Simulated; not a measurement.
# K2Cl4Zn, r2SCAN: a self-consistent calculation at fixed positions

Program: an electronic-structure code (development build), plane waves with its own PAW datasets. The cell is a known structure type with other elements put in, at an estimated volume. It was generated, and needn't be a real material.

## Input

Lengths are in Å, energies in eV and positions fractional. Keys for the starting density, mixing and convergence are left out.

```yaml
crystal:
  lattice:
    - [0.0, 4.568262, 0.0]
    - [4.568262, 0.0, 0.0]
    - [2.284131, 2.284131, -7.378678]
  atoms:
    - { symbol: K, position: [0.3538, 0.3538, 0.2924] }
    - { symbol: K, position: [0.6462, 0.6462, 0.7076] }
    - { symbol: Cl, position: [0.0, 0.5, 0.0] }
    - { symbol: Cl, position: [0.5, 0.0, 0.0] }
    - { symbol: Zn, position: [0.0, 0.0, 0.0] }
    - { symbol: Cl, position: [0.1546, 0.1546, 0.6908] }
    - { symbol: Cl, position: [0.8454, 0.8454, 0.3092] }
kpoints:
  mp_grid: { grid: [4, 4, 3], shift: [0.0, 0.0, 0.5] }
magnetization:
  spin_polarized: false
scf:
  occupations: { method: fermi_dirac }
  lower_state_search: "off"
hamiltonian:
  pseudopotentials: { kind: paw }
  xc: r2scan
basis:
  ecutwfc: 500
```

## Result

- Free energy: -10756.8375 eV per cell, -1536.6911 eV per atom (its zero depends on the PAW datasets)
- Energy extrapolated to zero smearing: -10756.8375 eV per cell
- Valence electrons: 58
- k-points at the start of the run: 17
- Spin: not polarised

Electrons near each atom are the smooth valence density's integral over a sphere (radii in Å: K 1.40, Cl 1.28, Zn 1.40). The spheres may overlap, only waves up to 11 Å⁻¹ are summed, and the values aren't ionic charges.

| Atom | Electrons |
|---|---|
| K 1 | 7.84 |
| K 2 | 7.84 |
| Cl 3 | 6.41 |
| Cl 4 | 6.41 |
| Zn 5 | 11.77 |
| Cl 6 | 6.32 |
| Cl 7 | 6.32 |

Long-wave Fourier components of the smooth valence density, as the integral over the cell of the density times exp(-iG·r), in electrons:

| h k l | d, Å | Re | Im |
|---|---|---|---|
| 0 0 1 | 7.379 | 14.9 | 0.00 |
| 0 1 0 | 4.364 | 7.66 | 0.00 |
| 0 1 1 | 4.364 | 7.66 | 0.00 |
| 1 0 0 | 4.364 | 7.66 | 0.00 |
| 1 0 1 | 4.364 | 7.66 | 0.00 |
| 0 0 2 | 3.689 | 1.30 | 0.00 |
| 0 1 2 | 3.347 | 11.1 | 0.00 |
| 0 1 -1 | 3.347 | 11.1 | 0.00 |
| 1 0 2 | 3.347 | 11.1 | 0.00 |
| 1 0 -1 | 3.347 | 11.1 | 0.00 |
| 1 1 1 | 3.230 | 19.4 | 0.00 |
| 1 -1 0 | 3.230 | 19.4 | 0.00 |
| 1 1 0 | 2.959 | -3.83 | 0.00 |
| 1 1 2 | 2.959 | -3.83 | 0.00 |

This state isn't known to be the ground state.
